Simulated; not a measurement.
# Li3NdSn2, LDA: a self-consistent calculation at fixed positions

Program: an electronic-structure code (development build), plane waves with its own PAW datasets. The cell is a known structure type with other elements put in, then strained and with its atoms displaced. It was generated, and needn't be a real material.

## Input

Lengths are in Å, energies in eV and positions fractional. Keys for the starting density, mixing and convergence are left out.

```yaml
crystal:
  lattice:
    - [2.252405, 3.942104, -0.016556]
    - [-2.24904, 3.940161, 0.033402]
    - [-0.079575, 0.015491, 7.214886]
  atoms:
    - { symbol: Li, position: [0.195184, 0.321781, 0.695214] }
    - { symbol: Li, position: [0.73041, 0.617457, 0.357348] }
    - { symbol: Li, position: [0.04463, 0.033716, 0.490151] }
    - { symbol: Nd, position: [0.039596, 0.055038, 0.040557] }
    - { symbol: Sn, position: [0.303063, 0.360656, 0.234205] }
    - { symbol: Sn, position: [0.654617, 0.718289, 0.776698] }
kpoints:
  mp_grid: { grid: [5, 5, 3], shift: [0.5, 0.0, 0.5] }
magnetization:
  spin_polarized: false
scf:
  occupations: { method: gaussian, width: 0.2296 }
  lower_state_search: "off"
hamiltonian:
  pseudopotentials: { kind: paw }
  xc: lda
basis:
  ecutwfc: 420
```

## Result

- Free energy: -19507.6332 eV per cell, -3251.2722 eV per atom (its zero depends on the PAW datasets)
- Energy extrapolated to zero smearing: -19507.3892 eV per cell
- Valence electrons: 51
- k-points at the start of the run: 38
- Spin: not polarised

Electrons near each atom are the smooth valence density's integral over a sphere (radii in Å: Li 1.40, Nd 1.40, Sn 1.40). The spheres may overlap, only waves up to 11 Å⁻¹ are summed, and the values aren't ionic charges.

| Atom | Electrons |
|---|---|
| Li 1 | 3.08 |
| Li 2 | 2.88 |
| Li 3 | 2.61 |
| Nd 4 | 11.66 |
| Sn 5 | 12.53 |
| Sn 6 | 12.39 |

Long-wave Fourier components of the smooth valence density, as its integral over the cell times exp(-iG·r), in electrons:

| h k l | d, Å | Re | Im |
|---|---|---|---|
| 0 0 1 | 7.213 | 9.77 | -2.89 |
| 1 1 0 | 3.941 | -6.56 | -6.10 |
| 1 0 0 | 3.910 | 2.01 | -3.83 |
| 0 1 0 | 3.907 | -0.72 | -1.78 |
| 0 0 2 | 3.607 | -11.4 | -1.71 |
| 0 1 1 | 3.466 | -8.43 | 0.90 |
| 1 1 1 | 3.465 | 15.9 | -6.89 |
| 1 0 -1 | 3.462 | 17.3 | 1.75 |
| 1 1 -1 | 3.452 | -7.43 | 1.68 |
| 1 0 1 | 3.413 | -9.17 | -4.74 |
| 0 1 -1 | 3.405 | 18.9 | -3.98 |
| 0 1 2 | 2.679 | 6.56 | -4.96 |
| 1 0 -2 | 2.674 | 18.7 | 4.24 |
| 1 1 2 | 2.666 | 18.6 | -7.29 |

This state isn't known to be the ground state.
